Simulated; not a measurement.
# Y2Mo2O8, a composed functional: a self-consistent calculation at fixed positions

Program: an electronic-structure code (development build), plane waves with its own PAW datasets. The cell is disordered. It was generated, and needn't be a real material.

## Input

Lengths are in Å, energies in eV and positions fractional. Keys for the starting density, mixing and convergence are left out.

```yaml
crystal:
  lattice:
    - [5.755751, 0.290314, -1.076229]
    - [0.607368, 5.889895, 0.591034]
    - [0.385827, 0.821113, 5.195339]
  atoms:
    - { symbol: "Y", position: [0.72814, 0.04909, 0.637251] }
    - { symbol: "Y", position: [0.516144, 0.345465, 0.040345] }
    - { symbol: Mo, position: [0.324618, 0.577292, 0.456796] }
    - { symbol: Mo, position: [0.911234, 0.629334, 0.112973] }
    - { symbol: O, position: [0.049278, 0.276246, 0.447526] }
    - { symbol: O, position: [0.151021, 0.880739, 0.858935] }
    - { symbol: O, position: [0.090369, 0.4553, 0.80563] }
    - { symbol: O, position: [0.371309, 0.978217, 0.331272] }
    - { symbol: O, position: [0.11681, 0.20954, 0.117725] }
    - { symbol: O, position: [0.443482, 0.900302, 0.037549] }
    - { symbol: O, position: [0.419006, 0.783113, 0.759734] }
    - { symbol: O, position: [0.237917, 0.166685, 0.76503] }
kpoints:
  mp_grid: { grid: [3, 3, 4], shift: [0.5, 0.5, 0.5] }
magnetization:
  spin_polarized: false
scf:
  occupations: { method: fermi_dirac }
  lower_state_search: "off"
hamiltonian:
  pseudopotentials: { kind: paw }
  xc: { exchange: { rpw86: 0.36, slater: 0.64 }, correlation: lyp }
basis:
  ecutwfc: 420
```

## Result

- Free energy: -21700.4750 eV per cell, -1808.3729 eV per atom (its zero depends on the PAW datasets)
- Energy extrapolated to zero smearing: -21700.2801 eV per cell
- Valence electrons: 98
- k-points at the start of the run: 18
- Spin: not polarised

Electrons near each atom are the smooth valence density's integral over a sphere (radii in Å: Y 1.40, Mo 1.40, O 0.95). The spheres may overlap, only waves up to 11 Å⁻¹ are summed, and the values aren't ionic charges.

| Atom | Electrons |
|---|---|
| Y 1 | 8.75 |
| Y 2 | 8.87 |
| Mo 3 | 12.20 |
| Mo 4 | 12.24 |
| O 5 | 5.38 |
| O 6 | 5.39 |
| O 7 | 5.40 |
| O 8 | 5.39 |
| O 9 | 5.29 |
| O 10 | 5.36 |
| O 11 | 5.46 |
| O 12 | 5.36 |

Long-wave Fourier components of the smooth valence density, as its integral over the cell times exp(-iG·r), in electrons:

| h k l | d, Å | Re | Im |
|---|---|---|---|
| 1 0 0 | 5.754 | -1.20 | -21.8 |
| 0 1 0 | 5.669 | -2.00 | 0.29 |
| 0 0 1 | 5.042 | 7.78 | 2.54 |
| 0 1 1 | 4.424 | -0.31 | 11.3 |
| 1 1 0 | 4.416 | -8.78 | -3.65 |
| 1 0 -1 | 4.089 | 0.33 | 4.44 |
| 1 -1 0 | 3.744 | -7.98 | 6.25 |
| 1 0 1 | 3.552 | 5.51 | 2.28 |
| 1 1 1 | 3.513 | -12.4 | 1.23 |
| 1 -1 -1 | 3.501 | 11.0 | -22.7 |
| 0 1 -1 | 3.337 | -0.20 | -4.82 |
| 1 1 -1 | 3.159 | -6.82 | -8.79 |
| 2 0 0 | 2.877 | 4.87 | 5.42 |
| 0 2 0 | 2.835 | 1.73 | -2.50 |

This state isn't known to be the ground state.
